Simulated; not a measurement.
# KOs3, PBE: a self-consistent calculation at fixed positions

Program: an electronic-structure code (development build), plane waves with its own PAW datasets. The cell is a known structure type with other elements put in, at an estimated volume. It was generated, and needn't be a real material.

## Input

Lengths are in Å, energies in eV and positions fractional. Keys for the starting density, mixing and convergence are left out.

```yaml
crystal:
  lattice:
    - [4.2612577, 0.0, 0.0]
    - [0.0, 4.2612577, 0.0]
    - [0.0, 0.0, 4.2612577]
  atoms:
    - { symbol: K, position: [0.0, 0.0, 0.0] }
    - { symbol: Os, position: [0.0, 0.5, 0.5], spin: 2, spin_axis: [0.44721, 0.0, 0.89443] }
    - { symbol: Os, position: [0.5, 0.0, 0.5], spin: 2, spin_axis: [0.44721, 0.0, -0.89443] }
    - { symbol: Os, position: [0.5, 0.5, 0.0], spin: 2, spin_axis: [0.44721, 0.0, 0.89443] }
kpoints:
  mp_grid: { grid: [4, 4, 4], shift: [0.5, 0.5, 0.5] }
magnetization:
  noncollinear: true
  spin_orbit: false
scf:
  occupations: { method: fermi_dirac, width: 0.0507 }
hamiltonian:
  pseudopotentials: { kind: paw }
  xc: pbe
basis:
  ecutwfc: 420
```

## Result

- Free energy: -35682.5721 eV per cell, -8920.6430 eV per atom (its zero depends on the PAW datasets)
- Energy extrapolated to zero smearing: -35682.5424 eV per cell
- Valence electrons: 57
- k-points at the start of the run: 6
- Spin: spinor wavefunctions
- Total spin moment of the cell: about (1.4, 0.0, 0.6) μB

Electrons near each atom are the smooth valence density's integral over a sphere (radii in Å: K 1.40, Os 1.40). The spheres may overlap, only waves up to 11 Å⁻¹ are summed, and the values aren't ionic charges. The spin moments are the program's own, under a smooth weight round each atom that overlaps its neighbours', so an atom can show some of a neighbour's spin and they needn't add up to the total.

| Atom | Electrons | Spin moment (x, y, z), μB |
|---|---|---|
| K 1 | 8.27 | 0.03, 0.00, 0.01 |
| Os 2 | 14.43 | 0.35, 0.00, 0.15 |
| Os 3 | 14.43 | 0.35, 0.00, 0.15 |
| Os 4 | 14.43 | 0.35, 0.00, 0.15 |

Long-wave Fourier components of the smooth valence density, as its integral over the cell times exp(-iG·r), in electrons:

| h k l | d, Å | Re | Im |
|---|---|---|---|
| 0 0 1 | 4.261 | -5.28 | 0.00 |
| 0 1 0 | 4.261 | -5.28 | 0.00 |
| 1 0 0 | 4.261 | -5.28 | 0.00 |
| 0 1 1 | 3.013 | -3.95 | 0.00 |
| 0 1 -1 | 3.013 | -3.95 | 0.00 |
| 1 0 1 | 3.013 | -3.95 | 0.00 |
| 1 0 -1 | 3.013 | -3.95 | 0.00 |
| 1 1 0 | 3.013 | -3.95 | 0.00 |
| 1 -1 0 | 3.013 | -3.95 | 0.00 |
| 1 1 1 | 2.460 | 25.3 | 0.00 |
| 1 1 -1 | 2.460 | 25.3 | 0.00 |
| 1 -1 1 | 2.460 | 25.3 | 0.00 |
| 1 -1 -1 | 2.460 | 25.3 | 0.00 |
| 0 0 2 | 2.131 | 20.4 | 0.00 |

This state isn't known to be the ground state.
